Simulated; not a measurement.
# Br4S4, r2SCAN: a self-consistent calculation at fixed positions

Program: an electronic-structure code (development build), plane waves with its own PAW datasets. The cell is a known structure type with other elements put in, at an estimated volume. It was generated, and needn't be a real material.

## Input

Lengths are in Å, energies in eV and positions fractional. Keys for the starting density, mixing and convergence are left out.

```yaml
crystal:
  lattice:
    - [-13.775929, 0.0, 0.0]
    - [0.0, -3.301758, 2.599204]
    - [0.0, 3.301758, 2.599204]
  atoms:
    - { symbol: Br, position: [0.83361, 0.9389, 0.0611] }
    - { symbol: Br, position: [0.16639, 0.0611, 0.9389] }
    - { symbol: Br, position: [0.66639, 0.4389, 0.5611] }
    - { symbol: Br, position: [0.33361, 0.5611, 0.4389] }
    - { symbol: S, position: [0.94816, 0.1849, 0.4403] }
    - { symbol: S, position: [0.05184, 0.4403, 0.1849] }
    - { symbol: S, position: [0.55184, 0.6849, 0.9403] }
    - { symbol: S, position: [0.44816, 0.9403, 0.6849] }
kpoints:
  mp_grid: { grid: [2, 5, 5], shift: [0.0, 0.5, 0.5] }
magnetization:
  spin_polarized: false
scf:
  occupations: { method: cold, width: 0.0439 }
  lower_state_search: "off"
hamiltonian:
  pseudopotentials: { kind: paw }
  xc: r2scan
basis:
  ecutwfc: 500
```

## Result

- Free energy: -14794.0836 eV per cell, -1849.2605 eV per atom (its zero depends on the PAW datasets)
- Energy extrapolated to zero smearing: -14794.0836 eV per cell
- Valence electrons: 52
- k-points at the start of the run: 18
- Spin: not polarised

Electrons near each atom are the smooth valence density's integral over a sphere (radii in Å: Br 1.40, S 1.32). The spheres may overlap, only waves up to 11 Å⁻¹ are summed, and the values aren't ionic charges.

| Atom | Electrons |
|---|---|
| Br 1 | 6.00 |
| Br 2 | 6.00 |
| Br 3 | 6.00 |
| Br 4 | 6.00 |
| S 5 | 5.12 |
| S 6 | 5.12 |
| S 7 | 5.12 |
| S 8 | 5.12 |

Long-wave Fourier components of the smooth valence density, as its integral over the cell times exp(-iG·r), in electrons:

| h k l | d, Å | Re | Im |
|---|---|---|---|
| 2 0 0 | 6.888 | 4.35 | 0.00 |
| 1 1 0 | 3.916 | 3.94 | -8.49 |
| 1 -1 0 | 3.916 | 3.94 | 8.49 |
| 1 0 1 | 3.916 | 3.94 | -8.49 |
| 1 0 -1 | 3.916 | 3.94 | 8.49 |
| 2 1 0 | 3.513 | -2.55 | 4.79 |
| 2 -1 0 | 3.513 | 2.55 | 4.79 |
| 2 0 1 | 3.513 | 2.55 | -4.79 |
| 2 0 -1 | 3.513 | -2.55 | -4.79 |
| 4 0 0 | 3.444 | -3.91 | 0.00 |
| 0 1 -1 | 3.302 | 8.92 | 0.00 |
| 1 1 -1 | 3.211 | -11.0 | 0.00 |
| 1 -1 1 | 3.211 | 11.0 | 0.00 |
| 3 0 1 | 3.052 | -12.2 | -3.60 |

This state isn't known to be the ground state.
